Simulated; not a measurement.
# Eu8In4, r2SCAN +U: a self-consistent calculation at fixed positions

Program: an electronic-structure code (development build), plane waves with its own PAW datasets. The cell is a slab in vacuum. It was generated, and needn't be a real material.

## Input

Lengths are in Å, energies in eV and positions fractional. Keys for the starting density, mixing and convergence are left out.

```yaml
crystal:
  lattice:
    - [9.227835, 0.0, 0.0]
    - [0.185374, -10.094601, 0.0]
    - [0.0, 0.0, 13.697924]
  atoms:
    - { symbol: Eu, position: [0.510077, 0.092019, 0.301099] }
    - { symbol: Eu, position: [0.432501, 0.578567, 0.097608] }
    - { symbol: Eu, position: [0.831601, 0.426865, 0.142853] }
    - { symbol: Eu, position: [0.108048, 0.931975, 0.261769] }
    - { symbol: In, position: [0.537591, 0.394802, 0.274797] }
    - { symbol: In, position: [0.380827, 0.895674, 0.110893] }
    - { symbol: In, position: [0.861367, 0.101953, 0.117708] }
    - { symbol: In, position: [0.065621, 0.632748, 0.252336] }
    - { symbol: Eu, position: [0.065385, 0.719522, 0.021135] }
    - { symbol: Eu, position: [0.532761, 0.174876, 0.036246] }
    - { symbol: Eu, position: [0.725698, 0.796875, 0.174069] }
    - { symbol: Eu, position: [0.187602, 0.30553, 0.200484] }
kpoints:
  mp_grid: { grid: [2, 2, 1], shift: [0.5, 0.5, 0.0] }
magnetization:
  spin_polarized: false
scf:
  occupations: { method: fermi_dirac }
hamiltonian:
  pseudopotentials: { kind: paw }
  xc: r2scan
  hubbard:
    projectors: all-electron-ortho-atomic
    sites: [{ species: Eu, l: f, u: 7.89, j: 0.85 }]
basis:
  ecutwfc: 500
```

## Result

- Free energy: -92622.4478 eV per cell, -7718.5373 eV per atom (its zero depends on the PAW datasets)
- Energy extrapolated to zero smearing: -92622.0739 eV per cell
- Valence electrons: 188
- k-points at the start of the run: 2
- Spin: not polarised

Electrons near each atom are the smooth valence density's integral over a sphere (radii in Å: Eu 1.40, In 1.40). The spheres may overlap, only waves up to 11 Å⁻¹ are summed, and the values aren't ionic charges.

| Atom | Electrons |
|---|---|
| Eu 1 | 14.47 |
| Eu 2 | 14.47 |
| Eu 3 | 14.47 |
| Eu 4 | 14.48 |
| In 5 | 11.43 |
| In 6 | 11.44 |
| In 7 | 11.38 |
| In 8 | 11.42 |
| Eu 9 | 14.45 |
| Eu 10 | 14.45 |
| Eu 11 | 14.43 |
| Eu 12 | 14.42 |

Eigenvalues of the Hubbard occupation matrices (for one spin):

- Eu 1 4f: 0.00 0.00 0.00 0.01 0.99 0.99 1.00
- Eu 2 4f: 0.00 0.00 0.00 0.01 0.99 1.00 1.00
- Eu 3 4f: 0.00 0.00 0.00 0.01 0.99 1.00 1.00
- Eu 4 4f: 0.00 0.00 0.00 0.01 0.99 1.00 1.00
- Eu 9 4f: 0.01 0.01 0.01 0.01 0.99 1.00 1.00
- Eu 10 4f: 0.00 0.01 0.01 0.01 0.99 1.00 1.00
- Eu 11 4f: 0.00 0.00 0.00 0.01 0.99 1.00 1.00
- Eu 12 4f: 0.00 0.00 0.01 0.01 0.99 0.99 1.00

Long-wave Fourier components of the smooth valence density, as its integral over the cell times exp(-iG·r), in electrons:

| h k l | d, Å | Re | Im |
|---|---|---|---|
| 0 0 1 | 13.698 | 78.9 | -132 |
| 0 1 0 | 10.095 | 4.29 | 1.81 |
| 1 0 0 | 9.226 | -9.13 | -4.64 |
| 0 1 1 | 8.126 | -7.04 | 6.28 |
| 0 1 -1 | 8.126 | -0.99 | 12.0 |
| 1 0 1 | 7.652 | -5.25 | 7.11 |
| 1 0 -1 | 7.652 | 0.95 | -0.41 |
| 1 1 0 | 6.873 | 2.70 | 26.1 |
| 0 0 2 | 6.849 | -37.4 | -67.9 |
| 1 -1 0 | 6.749 | -16.8 | -27.2 |
| 1 1 1 | 6.143 | 16.6 | 11.2 |
| 1 1 -1 | 6.143 | -1.83 | 4.95 |
| 1 -1 1 | 6.054 | -28.6 | 1.45 |
| 1 -1 -1 | 6.054 | 1.84 | -1.72 |

This state isn't known to be the ground state.
